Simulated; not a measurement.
# Cs2TiSrF6, a composed functional: a self-consistent calculation at fixed positions

Program: an electronic-structure code (development build), plane waves with its own PAW datasets. The cell is a known structure type with other elements put in, at an estimated volume. It was generated, and needn't be a real material.

## Input

Lengths are in Å, energies in eV and positions fractional. Keys for the starting density, mixing and convergence are left out.

```yaml
crystal:
  lattice:
    - [0.0, 4.541383, 4.541383]
    - [4.541383, 0.0, 4.541383]
    - [4.541383, 4.541383, 0.0]
  atoms:
    - { symbol: Cs, position: [0.25, 0.25, 0.25] }
    - { symbol: Cs, position: [0.75, 0.75, 0.75] }
    - { symbol: Ti, position: [0.0, 0.0, 0.0] }
    - { symbol: Sr, position: [0.5, 0.5, 0.5] }
    - { symbol: F, position: [0.784, 0.216, 0.216] }
    - { symbol: F, position: [0.216, 0.784, 0.216] }
    - { symbol: F, position: [0.216, 0.784, 0.784] }
    - { symbol: F, position: [0.784, 0.216, 0.784] }
    - { symbol: F, position: [0.216, 0.216, 0.784] }
    - { symbol: F, position: [0.784, 0.784, 0.216] }
kpoints:
  mp_grid: { grid: [4, 4, 4], shift: [0.0, 0.0, 0.0] }
magnetization:
  spin_polarized: false
scf:
  occupations: { method: tetrahedron }
  lower_state_search: "off"
hamiltonian:
  pseudopotentials: { kind: paw }
  xc: { exchange: { rpbe: 0.73, slater: 0.27 }, correlation: lyp }
basis:
  ecutwfc: 420
```

## Result

- Free energy: -22056.0217 eV per cell, -2205.6022 eV per atom (its zero depends on the PAW datasets)
- Valence electrons: 82
- k-points at the start of the run: 8
- Spin: not polarised

Electrons near each atom are the smooth valence density's integral over a sphere (radii in Å: Cs 1.40, Ti 1.40, Sr 1.40, F 0.96). The spheres may overlap, only waves up to 11 Å⁻¹ are summed, and the values aren't ionic charges.

| Atom | Electrons |
|---|---|
| Cs 1 | 6.69 |
| Cs 2 | 6.69 |
| Ti 3 | 11.85 |
| Sr 4 | 8.05 |
| F 5 | 6.72 |
| F 6 | 6.72 |
| F 7 | 6.72 |
| F 8 | 6.72 |
| F 9 | 6.72 |
| F 10 | 6.72 |

Long-wave Fourier components of the smooth valence density, as its integral over the cell times exp(-iG·r), in electrons:

| h k l | d, Å | Re | Im |
|---|---|---|---|
| 0 0 1 | 5.244 | 10.9 | 0.00 |
| 0 1 0 | 5.244 | 10.9 | 0.00 |
| 1 0 0 | 5.244 | 10.9 | 0.00 |
| 1 1 1 | 5.244 | 10.9 | 0.00 |
| 0 1 1 | 4.541 | 19.2 | 0.00 |
| 1 0 1 | 4.541 | 19.2 | 0.00 |
| 1 1 0 | 4.541 | 19.2 | 0.00 |
| 1 2 1 | 3.211 | 10.1 | 0.00 |
| 2 1 1 | 3.211 | 10.1 | 0.00 |
| 0 1 -1 | 3.211 | 10.1 | 0.00 |
| 1 0 -1 | 3.211 | 10.1 | 0.00 |
| 1 1 2 | 3.211 | 10.1 | 0.00 |
| 1 -1 0 | 3.211 | 10.1 | 0.00 |
| 0 1 2 | 2.739 | 0.81 | 0.00 |

This state isn't known to be the ground state.
